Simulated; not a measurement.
# Cl4PdK2, PBEsol with spin-orbit coupling: a self-consistent calculation at fixed positions

Program: an electronic-structure code (development build), plane waves with its own PAW datasets. The cell is a known structure type with other elements put in, at an estimated volume. It was generated, and needn't be a real material.

## Input

Lengths are in Å, energies in eV and positions fractional. Keys for the starting density, mixing and convergence are left out.

```yaml
crystal:
  lattice:
    - [7.11420343, 0.0, 0.0]
    - [0.0, 7.11420343, 0.0]
    - [0.0, 0.0, 4.13754881]
  atoms:
    - { symbol: Cl, position: [0.23323, 0.23323, 0.0] }
    - { symbol: Cl, position: [0.76677, 0.23323, 0.0] }
    - { symbol: Cl, position: [0.76677, 0.76677, 0.0] }
    - { symbol: Cl, position: [0.23323, 0.76677, 0.0] }
    - { symbol: Pd, position: [0.0, 0.0, 0.0], spin: 1, spin_axis: [0.0, 0.0, 1.0] }
    - { symbol: K, position: [0.5, 0.0, 0.5] }
    - { symbol: K, position: [0.0, 0.5, 0.5] }
kpoints:
  mp_grid: { grid: [3, 3, 4], shift: [0.5, 0.5, 0.5] }
magnetization:
  noncollinear: true
  spin_orbit: true
scf:
  occupations: { method: fermi_dirac, width: 0.1162 }
hamiltonian:
  pseudopotentials: { kind: paw_fr }
  xc: pbesol
basis:
  ecutwfc: 420
```

## Result

- Free energy: -14193.6289 eV per cell, -2027.6613 eV per atom (its zero depends on the PAW datasets)
- Energy extrapolated to zero smearing: -14193.6271 eV per cell
- Valence electrons: 64
- k-points at the start of the run: 6
- Spin: spinor wavefunctions, with every site's spin moment under 0.01 μB

Electrons near each atom are the smooth valence density's integral over a sphere (radii in Å: Cl 1.28, Pd 1.40, K 1.40). The spheres may overlap, only waves up to 11 Å⁻¹ are summed, and the values aren't ionic charges.

| Atom | Electrons |
|---|---|
| Cl 1 | 6.21 |
| Cl 2 | 6.21 |
| Cl 3 | 6.21 |
| Cl 4 | 6.21 |
| Pd 5 | 17.31 |
| K 6 | 7.81 |
| K 7 | 7.81 |

Long-wave Fourier components of the smooth valence density, as its integral over the cell times exp(-iG·r), in electrons:

| h k l | d, Å | Re | Im |
|---|---|---|---|
| 0 1 0 | 7.114 | 19.1 | 0.00 |
| 1 0 0 | 7.114 | 19.1 | 0.00 |
| 1 1 0 | 5.030 | 1.42 | 0.00 |
| 1 -1 0 | 5.030 | 1.42 | 0.00 |
| 0 0 1 | 4.138 | 20.9 | 0.00 |
| 0 1 1 | 3.577 | 14.8 | 0.00 |
| 0 1 -1 | 3.577 | 14.8 | 0.00 |
| 1 0 1 | 3.577 | 14.8 | 0.00 |
| 1 0 -1 | 3.577 | 14.8 | 0.00 |
| 0 2 0 | 3.557 | 7.66 | 0.00 |
| 2 0 0 | 3.557 | 7.66 | 0.00 |
| 1 1 1 | 3.196 | 22.8 | 0.00 |
| 1 1 -1 | 3.196 | 22.8 | 0.00 |
| 1 -1 1 | 3.196 | 22.8 | 0.00 |

This state isn't known to be the ground state.
